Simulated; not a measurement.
# Si2Cu2P2Se6, PBE: a self-consistent calculation at fixed positions

Program: an electronic-structure code (development build), plane waves with its own PAW datasets. The cell is a known structure type with other elements put in, then strained and with its atoms displaced. It was generated, and needn't be a real material.

## Input

Lengths are in Å, energies in eV and positions fractional. Keys for the starting density, mixing and convergence are left out.

```yaml
crystal:
  lattice:
    - [5.826765, 3.33557, 0.007416]
    - [5.875596, -3.41896, 0.178424]
    - [-1.93639, -3.192429, -6.710744]
  atoms:
    - { symbol: Si, position: [0.041363, 0.29739, 0.768604] }
    - { symbol: Si, position: [0.96958, 0.700623, 0.225722] }
    - { symbol: Cu, position: [0.264287, 0.746306, 0.00772] }
    - { symbol: Cu, position: [0.749901, 0.229785, 0.004197] }
    - { symbol: P, position: [0.383033, 0.01975, 0.356723] }
    - { symbol: P, position: [0.629877, 0.970984, 0.647639] }
    - { symbol: Se, position: [0.435035, 0.229933, 0.214308] }
    - { symbol: Se, position: [0.579278, 0.756024, 0.823274] }
    - { symbol: Se, position: [0.973267, 0.831333, 0.677824] }
    - { symbol: Se, position: [0.537069, 0.683253, 0.344379] }
    - { symbol: Se, position: [0.999501, 0.19715, 0.329784] }
    - { symbol: Se, position: [0.471751, 0.318671, 0.673654] }
kpoints:
  mp_grid: { grid: [4, 3, 3], shift: [0.0, 0.5, 0.0] }
magnetization:
  spin_polarized: false
scf:
  occupations: { method: fermi_dirac }
  lower_state_search: "off"
hamiltonian:
  pseudopotentials: { kind: paw }
  xc: pbe
basis:
  ecutwfc: 420
```

## Result

- Free energy: -48841.3351 eV per cell, -4070.1113 eV per atom (its zero depends on the PAW datasets)
- Energy extrapolated to zero smearing: -48841.2373 eV per cell
- Valence electrons: 152
- k-points at the start of the run: 19
- Spin: not polarised

Electrons near each atom are the smooth valence density's integral over a sphere (radii in Å: Si 1.40, Cu 1.40, P 1.39, Se 1.40). The spheres may overlap, only waves up to 11 Å⁻¹ are summed, and the values aren't ionic charges.

| Atom | Electrons |
|---|---|
| Si 1 | 2.49 |
| Si 2 | 2.52 |
| Cu 3 | 18.40 |
| Cu 4 | 18.49 |
| P 5 | 5.91 |
| P 6 | 5.98 |
| Se 7 | 15.14 |
| Se 8 | 14.95 |
| Se 9 | 15.49 |
| Se 10 | 15.34 |
| Se 11 | 15.20 |
| Se 12 | 15.24 |

Long-wave Fourier components of the smooth valence density, as its integral over the cell times exp(-iG·r), in electrons:

| h k l | d, Å | Re | Im |
|---|---|---|---|
| 0 0 1 | 6.758 | 13.0 | -1.25 |
| 0 1 0 | 5.729 | 9.68 | -0.52 |
| 1 1 0 | 5.596 | 27.1 | 0.99 |
| 1 0 -1 | 5.535 | 7.00 | -0.81 |
| 1 0 0 | 5.119 | -25.9 | 4.33 |
| 1 1 -1 | 5.105 | 48.0 | 0.18 |
| 0 1 1 | 4.975 | -23.1 | 3.32 |
| 0 1 -1 | 3.943 | 20.5 | 2.24 |
| 1 1 1 | 3.799 | 2.12 | 0.67 |
| 1 0 -2 | 3.755 | 17.3 | 4.05 |
| 1 2 0 | 3.397 | 20.0 | 2.15 |
| 1 0 1 | 3.381 | -14.4 | 0.75 |
| 0 0 2 | 3.379 | -15.2 | 3.79 |
| 1 -1 -1 | 3.374 | -46.7 | -2.69 |

This state isn't known to be the ground state.
